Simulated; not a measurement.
# Ni2La3Os3B2, a composed functional: a self-consistent calculation at fixed positions

Program: an electronic-structure code (development build), plane waves with its own PAW datasets. The cell is a known structure type with other elements put in, at an estimated volume. It was generated, and needn't be a real material.

## Input

Lengths are in Å, energies in eV and positions fractional. Keys for the starting density, mixing and convergence are left out.

```yaml
crystal:
  lattice:
    - [0.0, 3.925464, 0.0]
    - [3.925464, 0.0, 0.0]
    - [1.962732, 1.962732, -10.876587]
  atoms:
    - { symbol: Ni, position: [0.25, 0.75, 0.5] }
    - { symbol: Ni, position: [0.75, 0.25, 0.5] }
    - { symbol: La, position: [0.628, 0.628, 0.744] }
    - { symbol: La, position: [0.372, 0.372, 0.256] }
    - { symbol: Os, position: [0.133, 0.133, 0.734] }
    - { symbol: Os, position: [0.867, 0.867, 0.266] }
    - { symbol: Os, position: [0.5, 0.5, 0.0] }
    - { symbol: La, position: [0.0, 0.0, 0.0] }
    - { symbol: B, position: [0.221, 0.221, 0.558] }
    - { symbol: B, position: [0.779, 0.779, 0.442] }
kpoints:
  mp_grid: { grid: [3, 3, 1], shift: [0, 0, 0] }
magnetization:
  spin_polarized: false
scf:
  occupations: { method: fermi_dirac, width: 0.0129 }
hamiltonian:
  pseudopotentials: { kind: paw }
  xc:
    exchange: pbe
    correlation: pbe
    exx: [{ coeff: 0.387, omega: 0.869 }, { coeff: 0.102 }]
basis:
  ecutwfc: 420
```

## Result

The hybrid ran on the mesh above. Its free energy and density were then corrected to a 5×5×2 mesh, by adding the change that a PBE run showed between the two meshes.

- Free energy: -64907.8800 eV per cell, -6490.7880 eV per atom (its zero depends on the PAW datasets)
- Valence electrons: 123
- k-points at the start of the run: 4
- Spin: not polarised

Electrons near each atom are the smooth valence density's integral over a sphere (radii in Å: Ni 1.38, La 1.40, Os 1.40, B 1.15). The spheres may overlap, only waves up to 11 Å⁻¹ are summed, and the values aren't ionic charges.

| Atom | Electrons |
|---|---|
| Ni 1 | 18.03 |
| Ni 2 | 18.03 |
| La 3 | 8.54 |
| La 4 | 8.54 |
| Os 5 | 15.34 |
| Os 6 | 15.34 |
| Os 7 | 15.13 |
| La 8 | 8.54 |
| B 9 | 3.18 |
| B 10 | 3.18 |

Long-wave Fourier components of the smooth valence density, as its integral over the cell times exp(-iG·r), in electrons:

| h k l | d, Å | Re | Im |
|---|---|---|---|
| 0 0 1 | 10.877 | -18.9 | 0.00 |
| 0 0 2 | 5.438 | 15.6 | 0.00 |
| 0 1 0 | 3.863 | 2.19 | 0.00 |
| 0 1 1 | 3.863 | 2.20 | 0.00 |
| 1 0 0 | 3.863 | 2.19 | 0.00 |
| 1 0 1 | 3.863 | 2.20 | 0.00 |
| 0 0 3 | 3.626 | -7.17 | 0.00 |
| 0 1 2 | 3.452 | -16.6 | 0.00 |
| 0 1 -1 | 3.452 | -16.6 | 0.00 |
| 1 0 2 | 3.452 | -16.6 | 0.00 |
| 1 0 -1 | 3.452 | -16.6 | 0.00 |
| 0 1 3 | 2.914 | -7.14 | 0.00 |
| 0 1 -2 | 2.914 | -7.14 | 0.00 |
| 1 0 3 | 2.914 | -7.14 | 0.00 |

This state isn't known to be the ground state.
